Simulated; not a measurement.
# SeC4H12, r2SCAN: a self-consistent calculation at fixed positions

Program: an electronic-structure code (development build), plane waves with its own PAW datasets. The system is an isolated atom, molecule or cluster in a periodic box.

## Input

Lengths are in Å, energies in eV and positions fractional. Keys for the starting density, mixing and convergence are left out.

```yaml
crystal:
  lattice:
    - [15.630809, 0.0, 0.0]
    - [0.0, 15.410941, 0.0]
    - [0.0, 0.0, 15.524091]
  atoms:
    - { symbol: Se, position: [0.482732181, 0.513346563, 0.506286723] }
    - { symbol: C, position: [0.394988666, 0.522165848, 0.583115972] }
    - { symbol: H, position: [0.354083987, 0.56918363, 0.554238212] }
    - { symbol: H, position: [0.358516653, 0.463612827, 0.580204703] }
    - { symbol: H, position: [0.423074874, 0.539849284, 0.643481906] }
    - { symbol: C, position: [0.482874882, 0.408989752, 0.449905982] }
    - { symbol: H, position: [0.429014554, 0.395503775, 0.4233051] }
    - { symbol: H, position: [0.536233261, 0.397335137, 0.420927467] }
    - { symbol: H, position: [0.489271684, 0.359135702, 0.500293749] }
    - { symbol: C, position: [0.587755177, 0.531305509, 0.568090494] }
    - { symbol: H, position: [0.582207468, 0.597429633, 0.59708863] }
    - { symbol: H, position: [0.598498953, 0.486556855, 0.617764346] }
    - { symbol: H, position: [0.645916013, 0.522710458, 0.521094831] }
    - { symbol: C, position: [0.474066033, 0.599038022, 0.425005895] }
    - { symbol: H, position: [0.423182599, 0.640864298, 0.42995424] }
    - { symbol: H, position: [0.530032384, 0.637964719, 0.427678342] }
    - { symbol: H, position: [0.475094771, 0.562163697, 0.356518094] }
kpoints:
  mp_grid: { grid: [1, 1, 1], shift: [0.0, 0.0, 0.0] }
magnetization:
  spin_polarized: false
scf:
  occupations: { method: fermi_dirac }
  lower_state_search: "off"
hamiltonian:
  pseudopotentials: { kind: paw }
  xc: r2scan
basis:
  ecutwfc: 500
```

## Result

- Free energy: -6668.1168 eV per cell, -392.2422 eV per atom (its zero depends on the PAW datasets)
- Energy extrapolated to zero smearing: -6667.9442 eV per cell
- Valence electrons: 44
- k-points at the start of the run: 1
- Spin: not polarised

Electrons near each atom are the smooth valence density's integral over a sphere (radii in Å: Se 1.40, C 1.06, H 0.66). The spheres may overlap, only waves up to 11 Å⁻¹ are summed, and the values aren't ionic charges.

| Atom | Electrons |
|---|---|
| Se 1 | 16.25 |
| C 2 | 4.64 |
| H 3 | 0.90 |
| H 4 | 0.89 |
| H 5 | 0.89 |
| C 6 | 4.85 |
| H 7 | 1.05 |
| H 8 | 1.04 |
| H 9 | 0.85 |
| C 10 | 4.45 |
| H 11 | 0.83 |
| H 12 | 0.92 |
| H 13 | 0.77 |
| C 14 | 4.55 |
| H 15 | 0.95 |
| H 16 | 0.91 |
| H 17 | 0.74 |

Long-wave Fourier components of the smooth valence density, as its integral over the cell times exp(-iG·r), in electrons:

| h k l | d, Å | Re | Im |
|---|---|---|---|
| 1 0 0 | 15.631 | -39.5 | -3.91 |
| 0 0 1 | 15.524 | -39.7 | 1.63 |
| 0 1 0 | 15.411 | -39.6 | 3.78 |
| 1 0 1 | 11.015 | 35.7 | 2.99 |
| 1 0 -1 | 11.015 | 36.1 | 3.91 |
| 1 1 0 | 10.974 | 35.8 | 0.25 |
| 1 -1 0 | 10.974 | 35.4 | 6.68 |
| 0 1 1 | 10.937 | 35.5 | -5.50 |
| 0 1 -1 | 10.937 | 36.2 | -0.73 |
| 1 1 1 | 8.961 | -32.3 | 0.60 |
| 1 1 -1 | 8.961 | -32.8 | -1.47 |
| 1 -1 1 | 8.961 | -32.5 | -4.25 |
| 1 -1 -1 | 8.961 | -32.1 | -7.12 |
| 2 0 0 | 7.815 | 29.2 | 6.53 |

This state isn't known to be the ground state.
